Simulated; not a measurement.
# ThC, a composed functional: a self-consistent calculation at fixed positions

Program: an electronic-structure code (development build), plane waves with its own PAW datasets. The cell matches entry 2106136 of the Crystallography Open Database, at 1.038 times its volume per atom.

## Input

Lengths are in Å, energies in eV and positions fractional. Keys for the starting density, mixing and convergence are left out.

```yaml
crystal:
  lattice:
    - [0.0, 2.939455, 2.939455]
    - [2.939455, 0.0, 2.939455]
    - [2.939455, 2.939455, 0.0]
  atoms:
    - { symbol: Th, position: [0.0, 0.0, 0.0] }
    - { symbol: C, position: [0.5, 0.5, 0.5] }
kpoints:
  mp_grid: { grid: [3, 3, 3], shift: [0, 0, 0] }
magnetization:
  spin_polarized: false
scf:
  occupations: { method: methfessel_paxton, width: 0.1214 }
hamiltonian:
  pseudopotentials: { kind: paw }
  xc:
    exchange: pbe
    correlation: pbe
    exx: { coeff: 0.44, omega: 0.128 }
basis:
  ecutwfc: 420
```

## Result

The hybrid ran on the mesh above. Its free energy and density were then corrected to a 5×5×5 mesh, by adding the change that a PBE run showed between the two meshes.

- Free energy: -13488.3078 eV per cell, -6744.1539 eV per atom (its zero depends on the PAW datasets)
- Valence electrons: 16
- k-points at the start of the run: 4
- Spin: not polarised

Electrons near each atom are the smooth valence density's integral over a sphere (radii in Å: Th 1.40, C 1.06). The spheres may overlap, only waves up to 11 Å⁻¹ are summed, and the values aren't ionic charges.

| Atom | Electrons |
|---|---|
| Th 1 | 8.20 |
| C 2 | 3.41 |

Long-wave Fourier components of the smooth valence density, as its integral over the cell times exp(-iG·r), in electrons:

| h k l | d, Å | Re | Im |
|---|---|---|---|
| 0 1 0 | 3.394 | 1.83 | 0.00 |
| 1 0 0 | 3.394 | 1.83 | 0.00 |
| 1 1 1 | 3.394 | 1.83 | 0.00 |
| 0 0 1 | 3.394 | 1.83 | 0.00 |
| 0 1 1 | 2.939 | 5.97 | 0.00 |
| 1 0 1 | 2.939 | 5.97 | 0.00 |
| 1 1 0 | 2.939 | 5.97 | 0.00 |
| 1 1 2 | 2.079 | 2.38 | 0.00 |
| 1 -1 0 | 2.079 | 2.38 | 0.00 |
| 0 1 -1 | 2.079 | 2.38 | 0.00 |
| 1 0 -1 | 2.079 | 2.38 | 0.00 |
| 1 2 1 | 2.079 | 2.38 | 0.00 |
| 2 1 1 | 2.079 | 2.38 | 0.00 |
| 0 2 1 | 1.773 | -0.15 | 0.00 |

This state isn't known to be the ground state.
